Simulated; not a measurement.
# Os4Th2, r2SCAN: a self-consistent calculation at fixed positions

Program: an electronic-structure code (development build), plane waves with its own PAW datasets. The cell matches entry 1523003 of the Crystallography Open Database, at 0.967 times its volume per atom.

## Input

Lengths are in Å, energies in eV and positions fractional. Keys for the starting density, mixing and convergence are left out.

```yaml
crystal:
  lattice:
    - [0.0, 3.813932, 3.813932]
    - [3.813932, 0.0, 3.813932]
    - [3.813932, 3.813932, 0.0]
  atoms:
    - { symbol: Os, position: [0.625, 0.625, 0.625] }
    - { symbol: Os, position: [0.125, 0.625, 0.625] }
    - { symbol: Os, position: [0.625, 0.625, 0.125] }
    - { symbol: Os, position: [0.625, 0.125, 0.625] }
    - { symbol: Th, position: [0.0, 0.0, 0.0] }
    - { symbol: Th, position: [0.25, 0.25, 0.25] }
kpoints:
  mp_grid: { grid: [4, 4, 4], shift: [0.0, 0.0, 0.0] }
magnetization:
  spin_polarized: false
scf:
  occupations: { method: fermi_dirac }
  lower_state_search: "off"
hamiltonian:
  pseudopotentials: { kind: paw }
  xc: r2scan
basis:
  ecutwfc: 500
```

## Result

- Free energy: -72081.1530 eV per cell, -12013.5255 eV per atom (its zero depends on the PAW datasets)
- Energy extrapolated to zero smearing: -72081.0743 eV per cell
- Valence electrons: 88
- k-points at the start of the run: 8
- Spin: not polarised

Electrons near each atom are the smooth valence density's integral over a sphere (radii in Å: Os 1.40, Th 1.40). The spheres may overlap, only waves up to 11 Å⁻¹ are summed, and the values aren't ionic charges.

| Atom | Electrons |
|---|---|
| Os 1 | 15.08 |
| Os 2 | 15.08 |
| Os 3 | 15.08 |
| Os 4 | 15.08 |
| Th 5 | 8.74 |
| Th 6 | 8.74 |

Long-wave Fourier components of the smooth valence density, as its integral over the cell times exp(-iG·r), in electrons:

| h k l | d, Å | Re | Im |
|---|---|---|---|
| 1 1 1 | 4.404 | -10.4 | -10.4 |
| 0 0 1 | 4.404 | -10.4 | 10.4 |
| 0 1 0 | 4.404 | -10.4 | 10.4 |
| 1 0 0 | 4.404 | -10.4 | 10.4 |
| 1 1 2 | 2.697 | 5.79 | 0.00 |
| 1 -1 0 | 2.697 | 5.79 | 0.00 |
| 0 1 -1 | 2.697 | 5.79 | 0.00 |
| 1 0 -1 | 2.697 | 5.79 | 0.00 |
| 1 2 1 | 2.697 | 5.79 | 0.00 |
| 2 1 1 | 2.697 | 5.79 | 0.00 |
| 0 2 1 | 2.300 | 11.0 | 11.0 |
| 1 2 2 | 2.300 | 11.0 | -11.0 |
| 2 0 1 | 2.300 | 11.0 | 11.0 |
| 2 1 2 | 2.300 | 11.0 | -11.0 |

This state isn't known to be the ground state.
